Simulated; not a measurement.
# NaCrSe2, PBE: a self-consistent calculation at fixed positions

Program: an electronic-structure code (development build), plane waves with its own PAW datasets. The cell matches entry 9012110 of the Crystallography Open Database, at 1.002 times its volume per atom.

## Input

Lengths are in Å, energies in eV and positions fractional. Keys for the starting density, mixing and convergence are left out.

```yaml
crystal:
  lattice:
    - [1.867418, 3.234456, 0.0]
    - [-1.867418, 3.234456, 0.0]
    - [0.0, -2.156304, 6.750252]
  atoms:
    - { symbol: Na, position: [0.5, 0.5, 0.5] }
    - { symbol: Cr, position: [0.0, 0.0, 0.0] }
    - { symbol: Se, position: [0.2655, 0.2655, 0.7965] }
    - { symbol: Se, position: [0.7345, 0.7345, 0.2035] }
kpoints:
  mp_grid: { grid: [6, 6, 3], shift: [0.0, 0.0, 0.5] }
magnetization:
  spin_polarized: false
scf:
  occupations: { method: fermi_dirac }
  lower_state_search: "off"
hamiltonian:
  pseudopotentials: { kind: paw }
  xc: pbe
basis:
  ecutwfc: 420
```

## Result

- Free energy: -15804.2107 eV per cell, -3951.0527 eV per atom (its zero depends on the PAW datasets)
- Energy extrapolated to zero smearing: -15804.0964 eV per cell
- Valence electrons: 55
- k-points at the start of the run: 34
- Spin: not polarised

Electrons near each atom are the smooth valence density's integral over a sphere (radii in Å: Na 1.40, Cr 1.40, Se 1.40). The spheres may overlap, only waves up to 11 Å⁻¹ are summed, and the values aren't ionic charges.

| Atom | Electrons |
|---|---|
| Na 1 | 8.29 |
| Cr 2 | 13.29 |
| Se 3 | 15.08 |
| Se 4 | 15.08 |

Long-wave Fourier components of the smooth valence density, as its integral over the cell times exp(-iG·r), in electrons:

| h k l | d, Å | Re | Im |
|---|---|---|---|
| 0 0 1 | 6.750 | 13.0 | 0.00 |
| 0 0 2 | 3.375 | -2.63 | 0.00 |
| 1 1 -1 | 3.194 | 0.74 | 0.00 |
| 0 1 0 | 3.194 | 0.74 | 0.00 |
| 1 0 0 | 3.194 | 0.74 | 0.00 |
| 1 1 0 | 3.081 | -5.55 | 0.00 |
| 0 1 -1 | 3.081 | -5.55 | 0.00 |
| 1 0 -1 | 3.081 | -5.55 | 0.00 |
| 1 1 -2 | 2.726 | 33.9 | 0.00 |
| 0 1 1 | 2.726 | 33.9 | 0.00 |
| 1 0 1 | 2.726 | 33.9 | 0.00 |
| 0 1 -2 | 2.527 | -6.89 | 0.00 |
| 1 0 -2 | 2.527 | -6.89 | 0.00 |
| 1 1 1 | 2.527 | -6.89 | 0.00 |

This state isn't known to be the ground state.
